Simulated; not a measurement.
# Mg2Ba2Ge2, PBE: a self-consistent calculation at fixed positions

Program: an electronic-structure code (development build), plane waves with its own PAW datasets. The cell is strained, with displaced atoms. It was generated, and needn't be a real material.

## Input

Lengths are in Å, energies in eV and positions fractional. Keys for the starting density, mixing and convergence are left out.

```yaml
crystal:
  lattice:
    - [4.513215, -0.096819, -0.101926]
    - [-0.096819, 4.70555, -0.088188]
    - [-0.173977, -0.150528, 7.679817]
  atoms:
    - { symbol: Mg, position: [0.018349, 0.021423, 0.001288] }
    - { symbol: Mg, position: [0.488712, 0.50355, 0.981142] }
    - { symbol: Ba, position: [0.510223, 0.013193, 0.665206] }
    - { symbol: Ba, position: [0.037535, 0.513506, 0.364607] }
    - { symbol: Ge, position: [0.514468, 0.96616, 0.197415] }
    - { symbol: Ge, position: [0.977279, 0.519312, 0.80751] }
kpoints:
  mp_grid: { grid: [4, 4, 3], shift: [0.0, 0.5, 0.5] }
magnetization:
  spin_polarized: false
scf:
  occupations: { method: fermi_dirac }
  lower_state_search: "off"
hamiltonian:
  pseudopotentials: { kind: paw }
  xc: pbe
basis:
  ecutwfc: 420
```

## Result

- Free energy: -24339.3870 eV per cell, -4056.5645 eV per atom (its zero depends on the PAW datasets)
- Energy extrapolated to zero smearing: -24339.3680 eV per cell
- Valence electrons: 68
- k-points at the start of the run: 24
- Spin: not polarised

Electrons near each atom are the smooth valence density's integral over a sphere (radii in Å: Mg 1.40, Ba 1.40, Ge 1.40). The spheres may overlap, only waves up to 11 Å⁻¹ are summed, and the values aren't ionic charges.

| Atom | Electrons |
|---|---|
| Mg 1 | 9.02 |
| Mg 2 | 9.09 |
| Ba 3 | 7.43 |
| Ba 4 | 7.39 |
| Ge 5 | 12.94 |
| Ge 6 | 13.04 |

Long-wave Fourier components of the smooth valence density, as the integral over the cell of the density times exp(-iG·r), in electrons:

| h k l | d, Å | Re | Im |
|---|---|---|---|
| 0 0 1 | 7.670 | 17.9 | 1.78 |
| 0 1 0 | 4.700 | -0.25 | 3.03 |
| 1 0 0 | 4.507 | -0.26 | 0.23 |
| 0 1 -1 | 4.080 | -1.27 | 13.9 |
| 1 0 -1 | 3.967 | 1.30 | -11.8 |
| 0 1 1 | 3.938 | 2.01 | -13.3 |
| 0 0 2 | 3.835 | -4.84 | 2.83 |
| 1 0 1 | 3.809 | -1.95 | 11.9 |
| 1 -1 0 | 3.325 | -13.1 | 1.75 |
| 1 1 0 | 3.184 | -13.0 | -1.17 |
| 1 -1 -1 | 3.058 | 6.46 | 0.18 |
| 1 -1 1 | 3.044 | 17.5 | 0.86 |
| 0 1 -2 | 3.031 | -1.24 | 17.3 |
| 1 1 -1 | 3.005 | 11.9 | -3.14 |

This state isn't known to be the ground state.
